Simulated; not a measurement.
# Li2Pd2K2O6, r2SCAN: a self-consistent calculation at fixed positions

Program: an electronic-structure code (development build), plane waves with its own PAW datasets. The cell is a known structure type with other elements put in, then strained and with its atoms displaced. It was generated, and needn't be a real material.

## Input

Lengths are in Å, energies in eV and positions fractional. Keys for the starting density, mixing and convergence are left out.

```yaml
crystal:
  lattice:
    - [0.051134, 3.854075, 0.147049]
    - [6.085298, -1.841762, -0.135279]
    - [1.802595, -0.241578, -6.29878]
  atoms:
    - { symbol: Li, position: [0.604855, 0.26904, 0.959024] }
    - { symbol: Li, position: [0.388928, 0.701189, 0.089732] }
    - { symbol: Pd, position: [0.01399, 0.004247, 0.227406] }
    - { symbol: Pd, position: [0.99411, 0.966506, 0.770131] }
    - { symbol: K, position: [0.346239, 0.694391, 0.571155] }
    - { symbol: K, position: [0.672321, 0.293305, 0.4012] }
    - { symbol: O, position: [0.841876, 0.670311, 0.867373] }
    - { symbol: O, position: [0.177561, 0.330405, 0.120927] }
    - { symbol: O, position: [0.501213, 0.981973, 0.810626] }
    - { symbol: O, position: [0.541451, 0.010857, 0.182471] }
    - { symbol: O, position: [0.150298, 0.308504, 0.716468] }
    - { symbol: O, position: [0.834058, 0.703504, 0.278951] }
kpoints:
  mp_grid: { grid: [5, 3, 3], shift: [0.0, 0.5, 0.5] }
magnetization:
  spin_polarized: false
scf:
  occupations: { method: fermi_dirac }
  lower_state_search: "off"
hamiltonian:
  pseudopotentials: { kind: paw }
  xc: r2scan
basis:
  ecutwfc: 500
```

## Result

- Free energy: -20872.0443 eV per cell, -1739.3370 eV per atom (its zero depends on the PAW datasets)
- Energy extrapolated to zero smearing: -20871.8916 eV per cell
- Valence electrons: 96
- k-points at the start of the run: 23
- Spin: not polarised

Electrons near each atom are the smooth valence density's integral over a sphere (radii in Å: Li 1.40, Pd 1.40, K 1.40, O 0.95). The spheres may overlap, only waves up to 11 Å⁻¹ are summed, and the values aren't ionic charges.

| Atom | Electrons |
|---|---|
| Li 1 | 3.33 |
| Li 2 | 3.02 |
| Pd 3 | 18.28 |
| Pd 4 | 18.14 |
| K 5 | 8.03 |
| K 6 | 8.00 |
| O 7 | 5.66 |
| O 8 | 5.58 |
| O 9 | 5.69 |
| O 10 | 5.78 |
| O 11 | 5.53 |
| O 12 | 5.71 |

Long-wave Fourier components of the smooth valence density, as its integral over the cell times exp(-iG·r), in electrons:

| h k l | d, Å | Re | Im |
|---|---|---|---|
| 0 0 1 | 6.265 | 5.98 | -1.45 |
| 0 1 0 | 5.853 | 27.5 | 2.91 |
| 0 1 1 | 5.062 | 1.96 | -0.93 |
| 0 1 -1 | 3.771 | 12.1 | -0.14 |
| 1 0 0 | 3.705 | 17.3 | 0.91 |
| 1 -1 0 | 3.600 | 17.6 | -0.37 |
| 1 -1 -1 | 3.369 | 9.25 | -0.98 |
| 1 0 1 | 3.208 | 9.03 | 1.48 |
| 1 0 -1 | 3.171 | -1.44 | -0.94 |
| 0 1 2 | 3.165 | -29.6 | -2.44 |
| 0 0 2 | 3.133 | -30.3 | -0.87 |
| 0 2 1 | 3.002 | 3.92 | 1.52 |
| 0 2 0 | 2.926 | 7.19 | 3.69 |
| 1 -1 1 | 2.921 | 3.29 | -0.99 |

This state isn't known to be the ground state.
